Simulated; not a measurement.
# B2Mg3Lu, a composed functional: a self-consistent calculation at fixed positions

Program: an electronic-structure code (development build), plane waves with its own PAW datasets. The cell is a known structure type with other elements put in, at an estimated volume. It was generated, and needn't be a real material.

## Input

Lengths are in Å, energies in eV and positions fractional. Keys for the starting density, mixing and convergence are left out.

```yaml
crystal:
  lattice:
    - [5.640285, 0.0, 0.0]
    - [-2.820143, 4.884632, 0.0]
    - [0.0, 0.0, 3.168072]
  atoms:
    - { symbol: B, position: [0.3333, 0.6667, 0.0] }
    - { symbol: B, position: [0.6666, 0.3333, 0.0] }
    - { symbol: Mg, position: [0.5, 0.0, 0.5] }
    - { symbol: Mg, position: [0.5, 0.5, 0.5] }
    - { symbol: Mg, position: [0.0, 0.5, 0.5] }
    - { symbol: Lu, position: [0.0, 0.0, 0.0] }
kpoints:
  mp_grid: { grid: [4, 4, 6], shift: [0.0, 0.0, 0.0] }
magnetization:
  spin_polarized: false
scf:
  occupations: { method: fermi_dirac, width: 0.0261 }
  lower_state_search: "off"
hamiltonian:
  pseudopotentials: { kind: paw }
  xc: { exchange: r2scan, correlation: pbe }
basis:
  ecutwfc: 500
```

## Result

- Free energy: -20830.7864 eV per cell, -3471.7977 eV per atom (its zero depends on the PAW datasets)
- Energy extrapolated to zero smearing: -20830.7815 eV per cell
- Valence electrons: 61
- k-points at the start of the run: 28
- Spin: not polarised

Electrons near each atom are the smooth valence density's integral over a sphere (radii in Å: B 1.15, Mg 1.40, Lu 1.40). The spheres may overlap, only waves up to 11 Å⁻¹ are summed, and the values aren't ionic charges.

| Atom | Electrons |
|---|---|
| B 1 | 2.71 |
| B 2 | 2.71 |
| Mg 3 | 9.49 |
| Mg 4 | 9.49 |
| Mg 5 | 9.49 |
| Lu 6 | 22.88 |

Long-wave Fourier components of the smooth valence density, as its integral over the cell times exp(-iG·r), in electrons:

| h k l | d, Å | Re | Im |
|---|---|---|---|
| 0 1 0 | 4.885 | 10.3 | 0.00 |
| 1 -1 0 | 4.885 | 10.3 | 0.00 |
| 1 0 0 | 4.885 | 10.3 | 0.00 |
| 0 0 1 | 3.168 | -1.16 | 0.00 |
| 1 1 0 | 2.820 | 12.2 | 0.00 |
| 1 -2 0 | 2.820 | 12.2 | 0.00 |
| 2 -1 0 | 2.820 | 12.2 | 0.00 |
| 0 1 1 | 2.658 | 21.5 | 0.00 |
| 0 1 -1 | 2.658 | 21.5 | 0.00 |
| 1 0 1 | 2.658 | 21.5 | 0.00 |
| 1 0 -1 | 2.658 | 21.5 | 0.00 |
| 1 -1 1 | 2.658 | 21.5 | 0.00 |
| 1 -1 -1 | 2.658 | 21.5 | 0.00 |
| 0 2 0 | 2.442 | 33.4 | 0.00 |

This state isn't known to be the ground state.
